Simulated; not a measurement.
# V6Ga2, PBEsol: a self-consistent calculation at fixed positions

Program: an electronic-structure code (development build), plane waves with its own PAW datasets. The cell is a known structure type with other elements put in, at an estimated volume. It was generated, and needn't be a real material.

## Input

Lengths are in Å, energies in eV and positions fractional. Keys for the starting density, mixing and convergence are left out.

```yaml
crystal:
  lattice:
    - [4.81627, 0.0, 0.0]
    - [0.0, 4.81627, 0.0]
    - [0.0, 0.0, 4.81627]
  atoms:
    - { symbol: V, position: [0.25, 0.0, 0.5] }
    - { symbol: V, position: [0.5, 0.75, 0.0] }
    - { symbol: V, position: [0.75, 0.0, 0.5] }
    - { symbol: V, position: [0.5, 0.25, 0.0] }
    - { symbol: V, position: [0.0, 0.5, 0.75] }
    - { symbol: V, position: [0.0, 0.5, 0.25] }
    - { symbol: Ga, position: [0.0, 0.0, 0.0] }
    - { symbol: Ga, position: [0.5, 0.5, 0.5] }
kpoints:
  mp_grid: { grid: [4, 4, 4], shift: [0.5, 0.5, 0.5] }
magnetization:
  spin_polarized: false
scf:
  occupations: { method: fermi_dirac }
  lower_state_search: "off"
hamiltonian:
  pseudopotentials: { kind: paw }
  xc: pbesol
basis:
  ecutwfc: 420
```

## Result

- Free energy: -24799.8165 eV per cell, -3099.9771 eV per atom (its zero depends on the PAW datasets)
- Energy extrapolated to zero smearing: -24799.5780 eV per cell
- Valence electrons: 104
- k-points at the start of the run: 4
- Spin: not polarised

Electrons near each atom are the smooth valence density's integral over a sphere (radii in Å: V 1.40, Ga 1.40). The spheres may overlap, only waves up to 11 Å⁻¹ are summed, and the values aren't ionic charges.

| Atom | Electrons |
|---|---|
| V 1 | 12.44 |
| V 2 | 12.44 |
| V 3 | 12.44 |
| V 4 | 12.44 |
| V 5 | 12.44 |
| V 6 | 12.44 |
| Ga 7 | 12.51 |
| Ga 8 | 12.51 |

Long-wave Fourier components of the smooth valence density, as its integral over the cell times exp(-iG·r), in electrons:

| h k l | d, Å | Re | Im |
|---|---|---|---|
| 0 1 1 | 3.406 | 1.23 | 0.00 |
| 0 1 -1 | 3.406 | 1.23 | 0.00 |
| 1 0 1 | 3.406 | 1.23 | 0.00 |
| 1 0 -1 | 3.406 | 1.23 | 0.00 |
| 1 1 0 | 3.406 | 1.23 | 0.00 |
| 1 -1 0 | 3.406 | 1.23 | 0.00 |
| 0 0 2 | 2.408 | 29.8 | 0.00 |
| 0 2 0 | 2.408 | 29.8 | 0.00 |
| 2 0 0 | 2.408 | 29.8 | 0.00 |
| 0 1 2 | 2.154 | 24.5 | 0.00 |
| 0 1 -2 | 2.154 | 24.5 | 0.00 |
| 0 2 1 | 2.154 | -24.5 | 0.00 |
| 0 2 -1 | 2.154 | -24.5 | 0.00 |
| 1 0 2 | 2.154 | -24.5 | 0.00 |

This state isn't known to be the ground state.
